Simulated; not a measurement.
# Cd2V4O8, PBE +U: a self-consistent calculation at fixed positions

Program: an electronic-structure code (development build), plane waves with its own PAW datasets. The cell matches entry 9012330 of the Crystallography Open Database, at 0.978 times its volume per atom.

## Input

Lengths are in Å, energies in eV and positions fractional. Keys for the starting density, mixing and convergence are left out.

```yaml
crystal:
  lattice:
    - [0.0, 4.3155556, 4.3155556]
    - [4.3155556, 0.0, 4.3155556]
    - [4.3155556, 4.3155556, 0.0]
  atoms:
    - { symbol: Cd, position: [0.0, 0.0, 0.0], spin: 0.0 }
    - { symbol: Cd, position: [0.25, 0.25, 0.25], spin: 0.0 }
    - { symbol: V, position: [0.625, 0.625, 0.625], spin: 2.0 }
    - { symbol: V, position: [0.125, 0.625, 0.625], spin: 2.0 }
    - { symbol: V, position: [0.625, 0.625, 0.125], spin: 2.0 }
    - { symbol: V, position: [0.625, 0.125, 0.625], spin: 2.0 }
    - { symbol: O, position: [0.394, 0.394, 0.394], spin: 0.0 }
    - { symbol: O, position: [0.432, 0.856, 0.856], spin: 0.0 }
    - { symbol: O, position: [0.394, 0.394, 0.818], spin: 0.0 }
    - { symbol: O, position: [0.856, 0.432, 0.856], spin: 0.0 }
    - { symbol: O, position: [0.818, 0.394, 0.394], spin: 0.0 }
    - { symbol: O, position: [0.856, 0.856, 0.856], spin: 0.0 }
    - { symbol: O, position: [0.394, 0.818, 0.394], spin: 0.0 }
    - { symbol: O, position: [0.856, 0.856, 0.432], spin: 0.0 }
kpoints:
  mp_grid: { grid: [4, 4, 4], shift: [0.0, 0.0, 0.0] }
magnetization:
  spin_polarized: true
scf:
  occupations: { method: fermi_dirac }
hamiltonian:
  pseudopotentials: { kind: paw }
  xc: pbe
  hubbard:
    projectors: all-electron-ortho-atomic
    sites: [{ species: V, l: d, u_eff: 5.88 }]
basis:
  ecutwfc: 420
```

## Result

- Free energy: -32691.0454 eV per cell, -2335.0747 eV per atom (its zero depends on the PAW datasets)
- Energy extrapolated to zero smearing: -32691.0454 eV per cell
- Valence electrons: 140
- k-points at the start of the run: 36 (the crystal's symmetry wasn't imposed)
- Spin: collinear
- Total spin moment of the cell: about 8.0 μB

Electrons near each atom are the smooth valence density's integral over a sphere (radii in Å: Cd 1.40, V 1.40, O 0.95). The spheres may overlap, only waves up to 11 Å⁻¹ are summed, and the values aren't ionic charges. The spin moments are the program's own, from other spheres that don't overlap.

| Atom | Electrons | Spin moment, μB |
|---|---|---|
| Cd 1 | 18.89 | 0.01 |
| Cd 2 | 18.89 | 0.01 |
| V 3 | 12.80 | 1.57 |
| V 4 | 12.80 | 1.57 |
| V 5 | 12.80 | 1.57 |
| V 6 | 12.82 | 1.57 |
| O 7 | 5.80 | -0.01 |
| O 8 | 5.80 | -0.01 |
| O 9 | 5.80 | -0.01 |
| O 10 | 5.80 | -0.01 |
| O 11 | 5.80 | -0.01 |
| O 12 | 5.80 | -0.01 |
| O 13 | 5.80 | -0.01 |
| O 14 | 5.80 | -0.01 |

Long-wave Fourier components of the smooth valence density, as its integral over the cell times exp(-iG·r), in electrons:

| h k l | d, Å | Re | Im |
|---|---|---|---|
| 0 0 1 | 4.983 | -3.57 | 3.57 |
| 0 1 0 | 4.983 | -3.63 | 3.63 |
| 1 0 0 | 4.983 | -3.57 | 3.57 |
| 1 1 1 | 4.983 | -3.59 | -3.59 |
| 1 0 1 | 4.316 | 0.00 | 0.02 |
| 1 2 1 | 3.052 | 29.3 | 0.00 |
| 2 1 1 | 3.052 | 29.4 | 0.00 |
| 0 1 -1 | 3.052 | 29.4 | 0.00 |
| 1 0 -1 | 3.052 | 29.3 | 0.00 |
| 1 1 2 | 3.052 | 29.4 | 0.00 |
| 1 -1 0 | 3.052 | 29.4 | 0.00 |
| 0 1 2 | 2.602 | 21.0 | 21.0 |
| 0 2 1 | 2.602 | 21.2 | 21.2 |
| 1 0 2 | 2.602 | 21.1 | 21.1 |

This state isn't known to be the ground state.
